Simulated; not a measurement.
# Zn4P4Yb2, PBE: a self-consistent calculation at fixed positions

Program: an electronic-structure code (development build), plane waves with its own PAW datasets. The cell matches entry 8103564 of the Crystallography Open Database, at 0.965 times its volume per atom.

## Input

Lengths are in Å, energies in eV and positions fractional. Keys for the starting density, mixing and convergence are left out.

```yaml
crystal:
  lattice:
    - [1.9936594, 3.4531169, 0.0]
    - [-1.9936594, 3.4531169, 6.66430681]
    - [3.9873188, 0.0, 6.66430681]
  atoms:
    - { symbol: Zn, position: [0.183, 0.4837, 0.1503] }
    - { symbol: Zn, position: [0.683, 0.9837, 0.6503] }
    - { symbol: Zn, position: [0.317, 0.0163, 0.3497] }
    - { symbol: Zn, position: [0.817, 0.5163, 0.8497] }
    - { symbol: P, position: [0.37055, 0.29615, 0.96275] }
    - { symbol: P, position: [0.87055, 0.79615, 0.46275] }
    - { symbol: P, position: [0.12945, 0.20385, 0.53725] }
    - { symbol: P, position: [0.62945, 0.70385, 0.03725] }
    - { symbol: Yb, position: [0.0, 0.0, 0.0] }
    - { symbol: Yb, position: [0.5, 0.5, 0.5] }
kpoints:
  mp_grid: { grid: [5, 3, 3], shift: [0.0, 0.0, 0.0] }
magnetization:
  spin_polarized: true
scf:
  occupations: { method: fermi_dirac }
hamiltonian:
  pseudopotentials: { kind: paw }
  xc: pbe
total_charge: -1
basis:
  ecutwfc: 420
```

## Result

- Free energy: -43884.2858 eV per cell, -4388.4286 eV per atom (its zero depends on the PAW datasets)
- Energy extrapolated to zero smearing: -43884.2483 eV per cell
- Valence electrons: 117
- k-points at the start of the run: 23
- Spin: collinear, with every site's spin moment under 0.01 μB

Electrons near each atom are the smooth valence density's integral over a sphere (radii in Å: Zn 1.40, P 1.39, Yb 1.40). The spheres may overlap, only waves up to 11 Å⁻¹ are summed, and the values aren't ionic charges.

| Atom | Electrons |
|---|---|
| Zn 1 | 11.49 |
| Zn 2 | 11.49 |
| Zn 3 | 11.49 |
| Zn 4 | 11.49 |
| P 5 | 4.79 |
| P 6 | 4.79 |
| P 7 | 4.79 |
| P 8 | 4.79 |
| Yb 9 | 22.16 |
| Yb 10 | 22.16 |

Long-wave Fourier components of the smooth valence density, as its integral over the cell times exp(-iG·r), in electrons:

| h k l | d, Å | Re | Im |
|---|---|---|---|
| 0 1 1 | 6.664 | 13.5 | 0.00 |
| 0 1 -1 | 3.453 | 12.7 | 0.00 |
| 1 0 1 | 3.453 | 12.7 | 0.00 |
| 1 1 0 | 3.453 | 12.7 | 0.00 |
| 0 2 2 | 3.332 | 21.9 | 0.00 |
| 0 0 2 | 3.066 | 29.5 | 0.00 |
| 0 2 0 | 3.066 | 60.3 | 0.00 |
| 1 0 -1 | 3.066 | 60.3 | 0.00 |
| 1 1 2 | 3.066 | 60.3 | 0.00 |
| 1 2 1 | 3.066 | 29.5 | 0.00 |
| 1 -1 0 | 3.066 | 29.5 | 0.00 |
| 0 1 3 | 2.398 | 56.6 | 0.00 |
| 0 3 1 | 2.398 | 6.90 | 0.00 |
| 1 2 3 | 2.398 | 6.89 | 0.00 |

This state isn't known to be the ground state.
